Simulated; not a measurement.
# ErB6, r2SCAN: a self-consistent calculation at fixed positions

Program: an electronic-structure code (development build), plane waves with its own PAW datasets. The cell is strained, with displaced atoms. It was generated, and needn't be a real material.

## Input

Lengths are in Å, energies in eV and positions fractional. Keys for the starting density, mixing and convergence are left out.

```yaml
crystal:
  lattice:
    - [4.081398, -0.011833, 0.012418]
    - [-0.011833, 4.123635, 0.031698]
    - [0.012418, 0.031698, 4.007862]
  atoms:
    - { symbol: Er, position: [0.998062, 0.998017, 0.999194] }
    - { symbol: B, position: [0.519481, 0.479346, 0.19021] }
    - { symbol: B, position: [0.506321, 0.473716, 0.797937] }
    - { symbol: B, position: [0.198507, 0.507982, 0.513491] }
    - { symbol: B, position: [0.797826, 0.50919, 0.50389] }
    - { symbol: B, position: [0.504782, 0.219426, 0.499233] }
    - { symbol: B, position: [0.489038, 0.80092, 0.483078] }
kpoints:
  mp_grid: { grid: [5, 5, 5], shift: [0.5, 0.5, 0.5] }
magnetization:
  spin_polarized: false
scf:
  occupations: { method: gaussian, width: 0.0782 }
  lower_state_search: standard
hamiltonian:
  pseudopotentials: { kind: paw }
  xc: r2scan
basis:
  ecutwfc: 500
```

## Result

- Free energy: -13038.8895 eV per cell, -1862.6985 eV per atom (its zero depends on the PAW datasets)
- Energy extrapolated to zero smearing: -13038.8459 eV per cell
- Valence electrons: 40
- k-points at the start of the run: 63
- Spin: not polarised

Electrons near each atom are the smooth valence density's integral over a sphere (radii in Å: Er 1.40, B 1.15). The spheres may overlap, only waves up to 11 Å⁻¹ are summed, and the values aren't ionic charges.

| Atom | Electrons |
|---|---|
| Er 1 | 19.90 |
| B 2 | 3.78 |
| B 3 | 3.90 |
| B 4 | 3.68 |
| B 5 | 3.81 |
| B 6 | 3.88 |
| B 7 | 3.52 |

Long-wave Fourier components of the smooth valence density, as its integral over the cell times exp(-iG·r), in electrons:

| h k l | d, Å | Re | Im |
|---|---|---|---|
| 0 1 0 | 4.123 | 10.0 | -0.25 |
| 1 0 0 | 4.081 | 10.2 | 0.48 |
| 0 0 1 | 4.007 | 10.3 | 0.14 |
| 1 -1 0 | 2.909 | 15.3 | -0.84 |
| 0 1 1 | 2.896 | 15.5 | -0.23 |
| 1 1 0 | 2.892 | 15.5 | 0.64 |
| 1 0 1 | 2.868 | 15.2 | 0.51 |
| 0 1 -1 | 2.852 | 15.0 | 0.13 |
| 1 0 -1 | 2.851 | 14.8 | 0.07 |
| 1 1 1 | 2.362 | 13.6 | 0.36 |
| 1 -1 -1 | 2.362 | 14.0 | -0.12 |
| 1 -1 1 | 2.347 | 13.9 | 0.10 |
| 1 1 -1 | 2.328 | 13.8 | 0.18 |
| 0 2 0 | 2.062 | 12.0 | 0.67 |

This state isn't known to be the ground state.
